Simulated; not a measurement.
# ThPd2Si2, a composed functional: a self-consistent calculation at fixed positions

Program: an electronic-structure code (development build), plane waves with its own PAW datasets. The cell is a known structure type with other elements put in, at an estimated volume. It was generated, and needn't be a real material.

## Input

Lengths are in Å, energies in eV and positions fractional. Keys for the starting density, mixing and convergence are left out.

```yaml
crystal:
  lattice:
    - [0.0, 4.207485, 0.0]
    - [4.207485, 0.0, 0.0]
    - [2.103742, 2.103742, -5.073007]
  atoms:
    - { symbol: Th, position: [0.0, 0.0, 0.0] }
    - { symbol: Pd, position: [0.75, 0.25, 0.5] }
    - { symbol: Pd, position: [0.25, 0.75, 0.5] }
    - { symbol: Si, position: [0.375, 0.375, 0.25] }
    - { symbol: Si, position: [0.625, 0.625, 0.75] }
kpoints:
  mp_grid: { grid: [3, 3, 2], shift: [0, 0, 0] }
magnetization:
  spin_polarized: false
scf:
  occupations: { method: fermi_dirac }
hamiltonian:
  pseudopotentials: { kind: paw }
  xc:
    exchange: pbe
    correlation: pbe
    exx: { coeff: 0.115, omega: 0.246 }
basis:
  ecutwfc: 420
```

## Result

The hybrid ran on the mesh above. Its free energy and density were then corrected to a 5×5×4 mesh, by adding the change that a PBE run showed between the two meshes.

- Free energy: -28459.6303 eV per cell, -5691.9261 eV per atom (its zero depends on the PAW datasets)
- Valence electrons: 56
- k-points at the start of the run: 8
- Spin: not polarised

Electrons near each atom are the smooth valence density's integral over a sphere (radii in Å: Th 1.40, Pd 1.40, Si 1.40). The spheres may overlap, only waves up to 11 Å⁻¹ are summed, and the values aren't ionic charges.

| Atom | Electrons |
|---|---|
| Th 1 | 8.46 |
| Pd 2 | 17.60 |
| Pd 3 | 17.60 |
| Si 4 | 3.64 |
| Si 5 | 3.64 |

Long-wave Fourier components of the smooth valence density, as its integral over the cell times exp(-iG·r), in electrons:

| h k l | d, Å | Re | Im |
|---|---|---|---|
| 0 0 1 | 5.073 | -22.8 | 0.00 |
| 0 1 0 | 3.886 | 3.12 | 0.00 |
| 0 1 1 | 3.886 | 3.12 | 0.00 |
| 1 0 0 | 3.886 | 3.12 | 0.00 |
| 1 0 1 | 3.886 | 3.12 | 0.00 |
| 1 1 1 | 2.975 | -17.5 | 0.00 |
| 1 -1 0 | 2.975 | -17.5 | 0.00 |
| 0 1 2 | 2.636 | 3.68 | 0.00 |
| 0 1 -1 | 2.636 | 3.69 | 0.00 |
| 1 0 2 | 2.636 | 3.68 | 0.00 |
| 1 0 -1 | 2.636 | 3.69 | 0.00 |
| 1 1 2 | 2.566 | 22.8 | 0.00 |
| 1 -1 1 | 2.566 | 22.8 | 0.00 |
| 1 -1 -1 | 2.566 | 22.8 | 0.00 |

This state isn't known to be the ground state.
